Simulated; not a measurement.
# LuKS2, a composed functional: a self-consistent calculation at fixed positions

Program: an electronic-structure code (development build), plane waves with its own PAW datasets. The cell matches entry 2105802 of the Crystallography Open Database, at 1.030 times its volume per atom.

## Input

Lengths are in Å, energies in eV and positions fractional. Keys for the starting density, mixing and convergence are left out.

```yaml
crystal:
  lattice:
    - [3.98847, 0.0, 0.0]
    - [-1.994235, 3.454122, 0.0]
    - [-1.994235, 1.151374, 7.363196]
  atoms:
    - { symbol: Lu, position: [0.5, 0.5, 0.5] }
    - { symbol: K, position: [0.0, 0.0, 0.0] }
    - { symbol: S, position: [0.23369, 0.76631, 0.70107] }
    - { symbol: S, position: [0.76631, 0.23369, 0.29893] }
kpoints:
  mp_grid: { grid: [3, 3, 2], shift: [0, 0, 0] }
magnetization:
  spin_polarized: false
scf:
  occupations: { method: fermi_dirac, width: 0.1166 }
hamiltonian:
  pseudopotentials: { kind: paw }
  xc:
    exchange: pbe
    correlation: pbe
    exx: { coeff: 0.337, omega: 0.219 }
basis:
  ecutwfc: 420
```

## Result

The hybrid ran on the mesh above. Its free energy and density were then corrected to a 5×5×3 mesh, by adding the change that a PBE run showed between the two meshes.

- Free energy: -18084.8746 eV per cell, -4521.2186 eV per atom (its zero depends on the PAW datasets)
- Valence electrons: 46
- k-points at the start of the run: 8
- Spin: not polarised

Electrons near each atom are the smooth valence density's integral over a sphere (radii in Å: Lu 1.40, K 1.40, S 1.32). The spheres may overlap, only waves up to 11 Å⁻¹ are summed, and the values aren't ionic charges.

| Atom | Electrons |
|---|---|
| Lu 1 | 22.72 |
| K 2 | 7.85 |
| S 3 | 5.43 |
| S 4 | 5.43 |

Long-wave Fourier components of the smooth valence density, as its integral over the cell times exp(-iG·r), in electrons:

| h k l | d, Å | Re | Im |
|---|---|---|---|
| 0 0 1 | 7.363 | -18.4 | 0.00 |
| 0 0 2 | 3.682 | 18.9 | 0.00 |
| 0 1 0 | 3.413 | -12.0 | 0.00 |
| 1 0 0 | 3.413 | -12.0 | 0.00 |
| 1 -1 -1 | 3.413 | -12.0 | 0.00 |
| 0 1 1 | 3.297 | 17.3 | 0.00 |
| 1 0 -1 | 3.297 | 17.3 | 0.00 |
| 1 -1 0 | 3.297 | 17.3 | 0.00 |
| 0 1 -1 | 2.929 | 26.6 | 0.00 |
| 1 0 1 | 2.929 | 26.6 | 0.00 |
| 1 -1 -2 | 2.929 | 26.6 | 0.00 |
| 0 1 2 | 2.721 | -9.39 | 0.00 |
| 1 0 -2 | 2.721 | -9.39 | 0.00 |
| 1 -1 1 | 2.721 | -9.39 | 0.00 |

This state isn't known to be the ground state.
